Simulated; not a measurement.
# O4Zr2, B3LYP: a self-consistent calculation at fixed positions

Program: an electronic-structure code (development build), plane waves with its own PAW datasets. The cell is strained, with displaced atoms. It was generated, and needn't be a real material.

## Input

Lengths are in Å, energies in eV and positions fractional. Keys for the starting density, mixing and convergence are left out.

```yaml
crystal:
  lattice:
    - [3.58737032, 0.00547984, 0.01192184]
    - [0.00547984, 3.65952126, -0.01824742]
    - [0.01720023, -0.02632645, 5.22923685]
  atoms:
    - { symbol: O, position: [0.00695146, 0.50352973, 0.05141393] }
    - { symbol: O, position: [0.00594553, 0.49692325, 0.55307446] }
    - { symbol: O, position: [0.49131084, 0.99863576, 0.44680305] }
    - { symbol: O, position: [0.49697859, 0.00589636, 0.95231461] }
    - { symbol: Zr, position: [0.0022626, 0.99753882, 0.98642892] }
    - { symbol: Zr, position: [0.51844155, 0.49814481, 0.49387894] }
kpoints:
  mp_grid: { grid: [3, 3, 2], shift: [0, 0, 0] }
magnetization:
  spin_polarized: false
scf:
  occupations: { method: fermi_dirac }
hamiltonian:
  pseudopotentials: { kind: paw }
  xc: b3lyp
basis:
  ecutwfc: 420
```

## Result

The hybrid ran on the mesh above. Its free energy and density were then corrected to a 5×5×4 mesh, by adding the change that a BLYP run showed between the two meshes.

- Free energy: -10671.5240 eV per cell, -1778.5873 eV per atom (its zero depends on the PAW datasets)
- Valence electrons: 48
- k-points at the start of the run: 10
- Spin: not polarised

Electrons near each atom are the smooth valence density's integral over a sphere (radii in Å: O 0.95, Zr 1.40). The spheres may overlap, only waves up to 11 Å⁻¹ are summed, and the values aren't ionic charges.

| Atom | Electrons |
|---|---|
| O 1 | 5.99 |
| O 2 | 6.05 |
| O 3 | 6.01 |
| O 4 | 6.08 |
| Zr 5 | 11.71 |
| Zr 6 | 11.68 |

Long-wave Fourier components of the smooth valence density, as its integral over the cell times exp(-iG·r), in electrons:

| h k l | d, Å | Re | Im |
|---|---|---|---|
| 0 0 1 | 5.229 | 0.06 | 0.28 |
| 0 1 0 | 3.659 | 0.01 | -0.10 |
| 1 0 0 | 3.587 | 0.03 | -0.07 |
| 0 1 -1 | 3.012 | 11.7 | -0.40 |
| 0 1 1 | 2.984 | 11.9 | 0.68 |
| 1 0 1 | 2.967 | 11.5 | 0.28 |
| 1 0 -1 | 2.949 | 11.5 | -1.54 |
| 0 0 2 | 2.615 | 23.7 | 1.14 |
| 1 1 0 | 2.566 | -6.88 | -0.34 |
| 1 -1 0 | 2.558 | -6.89 | -0.86 |
| 1 -1 1 | 2.308 | -0.08 | 0.51 |
| 1 1 -1 | 2.305 | 0.01 | 0.63 |
| 1 1 1 | 2.301 | -0.09 | 1.15 |
| 1 -1 -1 | 2.287 | 0.01 | -0.02 |

This state isn't known to be the ground state.
